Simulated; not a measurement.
# GeBaLa2Se4, r2SCAN: a self-consistent calculation at fixed positions

Program: an electronic-structure code (development build), plane waves with its own PAW datasets. The cell is a known structure type with other elements put in, at an estimated volume. It was generated, and needn't be a real material.

## Input

Lengths are in Å, energies in eV and positions fractional. Keys for the starting density, mixing and convergence are left out.

```yaml
crystal:
  lattice:
    - [-3.704539, 3.812137, 4.331759]
    - [3.704539, -3.812137, 4.331759]
    - [3.704539, 3.812137, -4.331759]
  atoms:
    - { symbol: Ge, position: [0.5, 0.5, 0.0] }
    - { symbol: Ba, position: [0.0, 0.0, 0.0] }
    - { symbol: La, position: [0.7092, 0.2092, 0.5] }
    - { symbol: La, position: [0.2908, 0.7908, 0.5] }
    - { symbol: Se, position: [0.85125, 0.85325, 0.384] }
    - { symbol: Se, position: [0.46925, 0.46725, 0.616] }
    - { symbol: Se, position: [0.14875, 0.53275, 0.002] }
    - { symbol: Se, position: [0.53075, 0.14675, 0.998] }
kpoints:
  mp_grid: { grid: [3, 3, 4], shift: [0.0, 0.0, 0.0] }
magnetization:
  spin_polarized: false
scf:
  occupations: { method: fermi_dirac, width: 0.0932 }
  lower_state_search: "off"
hamiltonian:
  pseudopotentials: { kind: paw }
  xc: r2scan
basis:
  ecutwfc: 500
```

## Result

- Free energy: -44718.9888 eV per cell, -5589.8736 eV per atom (its zero depends on the PAW datasets)
- Energy extrapolated to zero smearing: -44718.9198 eV per cell
- Valence electrons: 110
- k-points at the start of the run: 19
- Spin: not polarised

Electrons near each atom are the smooth valence density's integral over a sphere (radii in Å: Ge 1.40, Ba 1.40, La 1.40, Se 1.40). The spheres may overlap, only waves up to 11 Å⁻¹ are summed, and the values aren't ionic charges.

| Atom | Electrons |
|---|---|
| Ge 1 | 12.93 |
| Ba 2 | 7.31 |
| La 3 | 8.30 |
| La 4 | 8.30 |
| Se 5 | 15.20 |
| Se 6 | 15.20 |
| Se 7 | 15.20 |
| Se 8 | 15.20 |

Long-wave Fourier components of the smooth valence density, as its integral over the cell times exp(-iG·r), in electrons:

| h k l | d, Å | Re | Im |
|---|---|---|---|
| 0 1 -1 | 5.723 | -20.4 | 0.00 |
| 1 0 0 | 5.723 | -20.4 | 0.00 |
| 0 1 0 | 5.631 | -12.0 | 0.00 |
| 1 0 -1 | 5.631 | -12.0 | 0.00 |
| 1 -1 0 | 5.314 | 10.6 | 0.00 |
| 0 0 1 | 5.314 | 10.6 | 0.00 |
| 1 1 -1 | 4.332 | -16.8 | 0.00 |
| 1 -1 1 | 3.812 | -10.1 | 0.00 |
| 1 -1 -1 | 3.704 | -10.9 | 0.00 |
| 0 2 -1 | 3.357 | 19.9 | -37.1 |
| 1 1 -2 | 3.357 | 19.9 | 37.1 |
| 2 0 -1 | 3.357 | 19.9 | -37.1 |
| 1 1 0 | 3.357 | 19.9 | 37.1 |
| 1 -2 1 | 3.157 | 2.36 | -24.3 |

This state isn't known to be the ground state.
